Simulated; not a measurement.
# AgPtTe2, PBE: a self-consistent calculation at fixed positions

Program: an electronic-structure code (development build), plane waves with its own PAW datasets. The cell is a known structure type with other elements put in, at an estimated volume. It was generated, and needn't be a real material.

## Input

Lengths are in Å, energies in eV and positions fractional. Keys for the starting density, mixing and convergence are left out.

```yaml
crystal:
  lattice:
    - [0.0, 3.778911, 0.0]
    - [3.778911, 0.0, 0.0]
    - [1.889456, 1.889456, -7.336101]
  atoms:
    - { symbol: Ag, position: [0.75, 0.25, 0.5] }
    - { symbol: Pt, position: [0.0, 0.0, 0.0] }
    - { symbol: Te, position: [0.369, 0.369, 0.262] }
    - { symbol: Te, position: [0.631, 0.631, 0.738] }
kpoints:
  mp_grid: { grid: [5, 5, 3], shift: [0.5, 0.5, 0.0] }
magnetization:
  spin_polarized: false
scf:
  occupations: { method: fermi_dirac, width: 0.0311 }
  lower_state_search: "off"
hamiltonian:
  pseudopotentials: { kind: paw }
  xc: pbe
basis:
  ecutwfc: 420
```

## Result

- Free energy: -34070.8209 eV per cell, -8517.7052 eV per atom (its zero depends on the PAW datasets)
- Energy extrapolated to zero smearing: -34070.8120 eV per cell
- Valence electrons: 69
- k-points at the start of the run: 24
- Spin: not polarised

Electrons near each atom are the smooth valence density's integral over a sphere (radii in Å: Ag 1.40, Pt 1.40, Te 1.40). The spheres may overlap, only waves up to 11 Å⁻¹ are summed, and the values aren't ionic charges.

| Atom | Electrons |
|---|---|
| Ag 1 | 18.36 |
| Pt 2 | 16.53 |
| Te 3 | 14.03 |
| Te 4 | 14.03 |

Long-wave Fourier components of the smooth valence density, as its integral over the cell times exp(-iG·r), in electrons:

| h k l | d, Å | Re | Im |
|---|---|---|---|
| 0 0 1 | 7.336 | -3.28 | 0.00 |
| 0 0 2 | 3.668 | 5.46 | 0.00 |
| 0 1 1 | 3.659 | -2.08 | 14.2 |
| 1 0 1 | 3.659 | -2.08 | -14.2 |
| 0 1 0 | 3.659 | -2.08 | -14.2 |
| 1 0 0 | 3.659 | -2.08 | 14.2 |
| 0 1 2 | 2.990 | 25.3 | -12.6 |
| 0 1 -1 | 2.990 | 25.3 | 12.6 |
| 1 0 2 | 2.990 | 25.3 | 12.6 |
| 1 0 -1 | 2.990 | 25.3 | -12.6 |
| 1 1 1 | 2.672 | 14.9 | 0.00 |
| 1 -1 0 | 2.672 | 14.9 | 0.00 |
| 1 1 0 | 2.511 | 18.6 | 0.00 |
| 1 1 2 | 2.511 | 18.6 | 0.00 |

This state isn't known to be the ground state.
